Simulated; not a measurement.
# Ge2O4, r2SCAN: a self-consistent calculation at fixed positions

Program: an electronic-structure code (development build), plane waves with its own PAW datasets. The cell matches entry 9006849 of the Crystallography Open Database, at 0.981 times its volume per atom.

## Input

Lengths are in Å, energies in eV and positions fractional. Keys for the starting density, mixing and convergence are left out.

```yaml
crystal:
  lattice:
    - [4.36867884, 0.0, 0.0]
    - [0.0, 4.36867884, 0.0]
    - [0.0, 0.0, 2.8444207]
  atoms:
    - { symbol: Ge, position: [0.0, 0.0, 0.0] }
    - { symbol: Ge, position: [0.5, 0.5, 0.5] }
    - { symbol: O, position: [0.3063, 0.3063, 0.0] }
    - { symbol: O, position: [0.1937, 0.8063, 0.5] }
    - { symbol: O, position: [0.6937, 0.6937, 0.0] }
    - { symbol: O, position: [0.8063, 0.1937, 0.5] }
kpoints:
  mp_grid: { grid: [4, 4, 6], shift: [0.5, 0.5, 0.5] }
magnetization:
  spin_polarized: false
scf:
  occupations: { method: methfessel_paxton, width: 0.0105 }
  lower_state_search: "off"
hamiltonian:
  pseudopotentials: { kind: paw }
  xc: r2scan
basis:
  ecutwfc: 500
```

## Result

- Free energy: -10880.6133 eV per cell, -1813.4356 eV per atom (its zero depends on the PAW datasets)
- Energy extrapolated to zero smearing: -10880.6133 eV per cell
- Valence electrons: 52
- k-points at the start of the run: 9
- Spin: not polarised

Electrons near each atom are the smooth valence density's integral over a sphere (radii in Å: Ge 1.40, O 0.95). The spheres may overlap, only waves up to 11 Å⁻¹ are summed, and the values aren't ionic charges.

| Atom | Electrons |
|---|---|
| Ge 1 | 14.69 |
| Ge 2 | 14.69 |
| O 3 | 5.90 |
| O 4 | 5.90 |
| O 5 | 5.90 |
| O 6 | 5.90 |

Long-wave Fourier components of the smooth valence density, as its integral over the cell times exp(-iG·r), in electrons:

| h k l | d, Å | Re | Im |
|---|---|---|---|
| 1 1 0 | 3.089 | 21.3 | 0.00 |
| 1 -1 0 | 3.089 | 21.3 | 0.00 |
| 0 1 1 | 2.384 | 11.3 | 0.00 |
| 0 1 -1 | 2.384 | 11.3 | 0.00 |
| 1 0 1 | 2.384 | 11.3 | 0.00 |
| 1 0 -1 | 2.384 | 11.3 | 0.00 |
| 0 2 0 | 2.184 | 5.34 | 0.00 |
| 2 0 0 | 2.184 | 5.34 | 0.00 |
| 1 1 1 | 2.092 | -11.6 | 0.00 |
| 1 1 -1 | 2.092 | -11.6 | 0.00 |
| 1 -1 1 | 2.092 | 11.6 | 0.00 |
| 1 -1 -1 | 2.092 | 11.6 | 0.00 |
| 1 2 0 | 1.954 | 7.32 | 0.00 |
| 1 -2 0 | 1.954 | -7.32 | 0.00 |

This state isn't known to be the ground state.
